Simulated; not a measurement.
# NH3, r2SCAN: a self-consistent calculation at fixed positions

Program: an electronic-structure code (development build), plane waves with its own PAW datasets. The system is an isolated atom, molecule or cluster in a periodic box.

## Input

Lengths are in Å, energies in eV and positions fractional. Keys for the starting density, mixing and convergence are left out.

```yaml
crystal:
  lattice:
    - [10.20007, 0.0, 0.0]
    - [0.0, 9.534455, 0.0]
    - [0.0, 0.0, 10.33452]
  atoms:
    - { symbol: "N", position: [0.514666559, 0.45803907, 0.536831539] }
    - { symbol: H, position: [0.523807137, 0.454163977, 0.419004086] }
    - { symbol: H, position: [0.575472905, 0.545836023, 0.580995914] }
    - { symbol: H, position: [0.424527095, 0.49966238, 0.535548988] }
kpoints:
  mp_grid: { grid: [1, 1, 1], shift: [0.0, 0.0, 0.0] }
magnetization:
  spin_polarized: false
scf:
  occupations: { method: fixed }
  lower_state_search: "off"
hamiltonian:
  pseudopotentials: { kind: paw }
  xc: r2scan
basis:
  ecutwfc: 500
```

## Result

- Free energy: -432.6752 eV per cell, -108.1688 eV per atom (its zero depends on the PAW datasets)
- Valence electrons: 8
- k-points at the start of the run: 1
- Spin: not polarised

Electrons near each atom are the smooth valence density's integral over a sphere (radii in Å: N 1.02, H 0.66). The spheres may overlap, only waves up to 11 Å⁻¹ are summed, and the values aren't ionic charges.

| Atom | Electrons |
|---|---|
| N 1 | 5.16 |
| H 2 | 0.68 |
| H 3 | 0.77 |
| H 4 | 1.00 |

Long-wave Fourier components of the smooth valence density, as its integral over the cell times exp(-iG·r), in electrons:

| h k l | d, Å | Re | Im |
|---|---|---|---|
| 0 0 1 | 10.335 | -7.34 | 1.40 |
| 1 0 0 | 10.200 | -7.49 | 0.62 |
| 0 1 0 | 9.534 | -7.35 | -1.41 |
| 1 0 1 | 7.260 | 6.74 | -1.83 |
| 1 0 -1 | 7.260 | 7.01 | 0.75 |
| 0 1 1 | 7.008 | 6.90 | 0.03 |
| 0 1 -1 | 7.008 | 6.59 | 2.59 |
| 1 1 0 | 6.965 | 6.95 | 0.81 |
| 1 -1 0 | 6.965 | 6.81 | -1.92 |
| 1 1 1 | 5.776 | -6.43 | 0.37 |
| 1 1 -1 | 5.776 | -6.36 | -1.95 |
| 1 -1 1 | 5.776 | -5.98 | 2.95 |
| 1 -1 -1 | 5.776 | -6.53 | 0.54 |
| 0 0 2 | 5.167 | 5.64 | -2.41 |

This state isn't known to be the ground state.
